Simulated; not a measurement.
# Rb2Er2S4, PBE: a self-consistent calculation at fixed positions

Program: an electronic-structure code (development build), plane waves with its own PAW datasets. The cell is a known structure type with other elements put in, at an estimated volume. It was generated, and needn't be a real material.

## Input

Lengths are in Å, energies in eV and positions fractional. Keys for the starting density, mixing and convergence are left out.

```yaml
crystal:
  lattice:
    - [3.88304607, 6.72563329, 0.0]
    - [-1.94152303, 3.36281665, 0.0]
    - [0.0, -2.24187378, 7.65679675]
  atoms:
    - { symbol: Rb, position: [0.0, 0.0, 0.0] }
    - { symbol: Rb, position: [0.5, 0.0, 0.0] }
    - { symbol: Er, position: [0.25, 0.5, 0.5], spin: 3.0 }
    - { symbol: Er, position: [0.75, 0.5, 0.5], spin: -3.0 }
    - { symbol: S, position: [0.114055, 0.22811, 0.68433] }
    - { symbol: S, position: [0.614055, 0.22811, 0.68433] }
    - { symbol: S, position: [0.385945, 0.77189, 0.31567] }
    - { symbol: S, position: [0.885945, 0.77189, 0.31567] }
kpoints:
  mp_grid: { grid: [3, 5, 3], shift: [0.5, 0.0, 0.0] }
magnetization:
  spin_polarized: true
scf:
  occupations: { method: fermi_dirac }
hamiltonian:
  pseudopotentials: { kind: paw }
  xc: pbe
basis:
  ecutwfc: 420
```

## Result

- Free energy: -34330.9066 eV per cell, -4291.3633 eV per atom (its zero depends on the PAW datasets)
- Energy extrapolated to zero smearing: -34330.8745 eV per cell
- Valence electrons: 86
- k-points at the start of the run: 23
- Spin: collinear
- Total spin moment of the cell: about 0.0 μB

Electrons near each atom are the smooth valence density's integral over a sphere (radii in Å: Rb 1.40, Er 1.40, S 1.32). The spheres may overlap, only waves up to 11 Å⁻¹ are summed, and the values aren't ionic charges. The spin moments are the program's own, from other spheres that don't overlap.

| Atom | Electrons | Spin moment, μB |
|---|---|---|
| Rb 1 | 7.49 | 0.00 |
| Rb 2 | 7.49 | 0.00 |
| Er 3 | 20.00 | 2.79 |
| Er 4 | 20.00 | -2.80 |
| S 5 | 5.45 | 0.02 |
| S 6 | 5.45 | -0.02 |
| S 7 | 5.45 | 0.02 |
| S 8 | 5.45 | -0.02 |

Long-wave Fourier components of the smooth valence density, as its integral over the cell times exp(-iG·r), in electrons:

| h k l | d, Å | Re | Im |
|---|---|---|---|
| 0 0 1 | 7.657 | -33.7 | 0.00 |
| 0 0 2 | 3.828 | 33.4 | 0.00 |
| 2 0 0 | 3.327 | -19.4 | 0.00 |
| 0 1 0 | 3.327 | -19.4 | 0.00 |
| 2 1 -1 | 3.327 | -19.4 | 0.00 |
| 0 1 -1 | 3.227 | 27.6 | 0.00 |
| 2 1 0 | 3.227 | 27.6 | 0.00 |
| 2 0 -1 | 3.227 | 27.6 | 0.00 |
| 2 0 1 | 2.902 | 44.9 | 0.00 |
| 0 1 1 | 2.902 | 44.9 | 0.00 |
| 2 1 -2 | 2.902 | 44.9 | 0.00 |
| 0 1 -2 | 2.713 | -14.1 | 0.00 |
| 2 1 1 | 2.713 | -14.1 | 0.00 |
| 2 0 -2 | 2.713 | -14.1 | 0.00 |

This state isn't known to be the ground state. An open f shell has many self-consistent states, and a run often ends in a higher one.
